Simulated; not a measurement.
# La2O2, a composed functional: a self-consistent calculation at fixed positions

Program: an electronic-structure code (development build), plane waves with its own PAW datasets. The cell is a crystal's, with a point defect. It was generated, and needn't be a real material.

## Input

Lengths are in Å, energies in eV and positions fractional. Keys for the starting density, mixing and convergence are left out.

```yaml
crystal:
  lattice:
    - [3.98425, -0.009722, 0.039958]
    - [-2.000545, 3.44939, -0.012916]
    - [0.062225, 0.012702, 6.203671]
  atoms:
    - { symbol: La, position: [0.338474, 0.671305, 0.248075] }
    - { symbol: La, position: [0.68095, 0.332206, 0.742576] }
    - { symbol: O, position: [0.241937, 0.250249, 0.99298] }
    - { symbol: O, position: [0.745283, 0.006708, 0.997639] }
kpoints:
  mp_grid: { grid: [5, 5, 3], shift: [0.0, 0.0, 0.5] }
magnetization:
  spin_polarized: false
scf:
  occupations: { method: fermi_dirac }
  lower_state_search: "off"
hamiltonian:
  pseudopotentials: { kind: paw }
  xc: { exchange: pbe, correlation: lyp }
basis:
  ecutwfc: 420
```

## Result

- Free energy: -13625.7407 eV per cell, -3406.4352 eV per atom (its zero depends on the PAW datasets)
- Energy extrapolated to zero smearing: -13625.6922 eV per cell
- Valence electrons: 34
- k-points at the start of the run: 38
- Spin: not polarised

Electrons near each atom are the smooth valence density's integral over a sphere (radii in Å: La 1.40, O 0.95). The spheres may overlap, only waves up to 11 Å⁻¹ are summed, and the values aren't ionic charges.

| Atom | Electrons |
|---|---|
| La 1 | 8.46 |
| La 2 | 8.43 |
| O 3 | 5.71 |
| O 4 | 5.75 |

Long-wave Fourier components of the smooth valence density, as its integral over the cell times exp(-iG·r), in electrons:

| h k l | d, Å | Re | Im |
|---|---|---|---|
| 0 0 1 | 6.203 | 11.0 | 0.32 |
| 1 -1 0 | 3.456 | -0.81 | 5.31 |
| 0 1 0 | 3.445 | 0.10 | -4.93 |
| 1 0 0 | 3.441 | -4.74 | 0.27 |
| 0 0 2 | 3.101 | 0.78 | 0.04 |
| 1 -1 1 | 3.039 | 11.1 | 4.80 |
| 1 0 1 | 3.034 | -7.31 | 0.23 |
| 0 1 1 | 3.017 | 11.9 | -4.51 |
| 0 1 -1 | 3.006 | -2.90 | -4.51 |
| 1 -1 -1 | 2.999 | -2.63 | 5.10 |
| 1 0 -1 | 2.985 | 6.82 | -0.64 |
| 1 0 2 | 2.326 | 2.64 | 0.01 |
| 1 -1 2 | 2.326 | 5.64 | 4.15 |
| 0 1 2 | 2.310 | 6.02 | -3.54 |

This state isn't known to be the ground state.
